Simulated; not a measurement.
# Fe4C4O12, PBE +U: a self-consistent calculation at fixed positions

Program: an electronic-structure code (development build), plane waves with its own PAW datasets. The cell matches entry 2104746 of the Crystallography Open Database, at 0.986 times its volume per atom.

## Input

Lengths are in Å, energies in eV and positions fractional. Keys for the starting density, mixing and convergence are left out.

```yaml
crystal:
  lattice:
    - [2.33245796, -1.34664612, 10.20805335]
    - [-2.33245796, 1.34664612, 5.10402667]
    - [2.33245796, 4.03993835, 0.0]
  atoms:
    - { symbol: Fe, position: [0.0, 0.0, 0.0], spin: 4.0 }
    - { symbol: Fe, position: [0.5, 0.0, 0.5], spin: 4.0 }
    - { symbol: Fe, position: [0.0, 0.5, 0.5], spin: -4.0 }
    - { symbol: Fe, position: [0.5, 0.5, 0.0], spin: -4.0 }
    - { symbol: C, position: [0.25, 0.25, 0.0], spin: 0.0 }
    - { symbol: C, position: [0.75, 0.25, 0.5], spin: 0.0 }
    - { symbol: C, position: [0.25, 0.75, 0.5], spin: 0.0 }
    - { symbol: C, position: [0.75, 0.75, 0.0], spin: 0.0 }
    - { symbol: O, position: [0.387135, 0.97573, 0.137135], spin: 0.0 }
    - { symbol: O, position: [0.887135, 0.97573, 0.637135], spin: 0.0 }
    - { symbol: O, position: [0.112865, 0.52427, 0.137135], spin: 0.0 }
    - { symbol: O, position: [0.612865, 0.52427, 0.637135], spin: 0.0 }
    - { symbol: O, position: [0.25, 0.25, 0.72573], spin: 0.0 }
    - { symbol: O, position: [0.75, 0.25, 0.22573], spin: 0.0 }
    - { symbol: O, position: [0.112865, 0.02427, 0.362865], spin: 0.0 }
    - { symbol: O, position: [0.612865, 0.02427, 0.862865], spin: 0.0 }
    - { symbol: O, position: [0.387135, 0.47573, 0.362865], spin: 0.0 }
    - { symbol: O, position: [0.887135, 0.47573, 0.862865], spin: 0.0 }
    - { symbol: O, position: [0.25, 0.75, 0.77427], spin: 0.0 }
    - { symbol: O, position: [0.75, 0.75, 0.27427], spin: 0.0 }
kpoints:
  mp_grid: { grid: [3, 5, 4], shift: [0.0, 0.5, 0.5] }
magnetization:
  spin_polarized: true
scf:
  occupations: { method: gaussian, width: 0.2282 }
hamiltonian:
  pseudopotentials: { kind: paw }
  xc: pbe
  hubbard: { projectors: atomic, sites: [{ species: Fe, l: d, u_eff: 4.8 }] }
basis:
  ecutwfc: 420
```

## Result

- Free energy: -25724.4019 eV per cell, -1286.2201 eV per atom (its zero depends on the PAW datasets)
- Energy extrapolated to zero smearing: -25724.4019 eV per cell
- Valence electrons: 152
- k-points at the start of the run: 30
- Spin: collinear
- Total spin moment of the cell: about 0.0 μB

Electrons near each atom are the smooth valence density's integral over a sphere (radii in Å: Fe 1.40, C 1.06, O 0.95). The spheres may overlap, only waves up to 11 Å⁻¹ are summed, and the values aren't ionic charges. The spin moments are the program's own, from other spheres that don't overlap.

| Atom | Electrons | Spin moment, μB |
|---|---|---|
| Fe 1 | 15.29 | 3.48 |
| Fe 2 | 15.29 | 3.48 |
| Fe 3 | 15.29 | -3.48 |
| Fe 4 | 15.29 | -3.48 |
| C 5 | 6.05 | 0.00 |
| C 6 | 6.05 | 0.00 |
| C 7 | 6.05 | 0.00 |
| C 8 | 6.05 | 0.00 |
| O 9 | 6.01 | 0.00 |
| O 10 | 6.01 | 0.00 |
| O 11 | 6.01 | 0.00 |
| O 12 | 6.01 | 0.00 |
| O 13 | 6.01 | 0.00 |
| O 14 | 6.01 | 0.00 |
| O 15 | 6.01 | 0.00 |
| O 16 | 6.01 | 0.00 |
| O 17 | 6.01 | 0.00 |
| O 18 | 6.01 | 0.00 |
| O 19 | 6.01 | 0.00 |
| O 20 | 6.01 | 0.00 |

Long-wave Fourier components of the smooth valence density, as its integral over the cell times exp(-iG·r), in electrons:

| h k l | d, Å | Re | Im |
|---|---|---|---|
| 1 0 -1 | 3.906 | 0.06 | 0.00 |
| 1 0 1 | 3.906 | -0.06 | 0.00 |
| 1 1 1 | 3.573 | 26.0 | 0.00 |
| 2 0 0 | 3.573 | 25.9 | 0.00 |
| 1 1 -1 | 3.573 | 26.0 | 0.00 |
| 3 1 -1 | 2.779 | 62.4 | 0.00 |
| 3 1 1 | 2.779 | 62.4 | 0.00 |
| 2 2 0 | 2.779 | 62.4 | 0.00 |
| 4 2 0 | 2.552 | -13.2 | 0.00 |
| 3 2 1 | 2.441 | -0.35 | 0.00 |
| 3 2 -1 | 2.441 | 0.35 | 0.00 |
| 1 -1 -1 | 2.333 | 25.6 | 0.00 |
| 0 0 2 | 2.333 | 25.7 | 0.00 |
| 1 -1 1 | 2.333 | 25.6 | 0.00 |

This state isn't known to be the ground state.
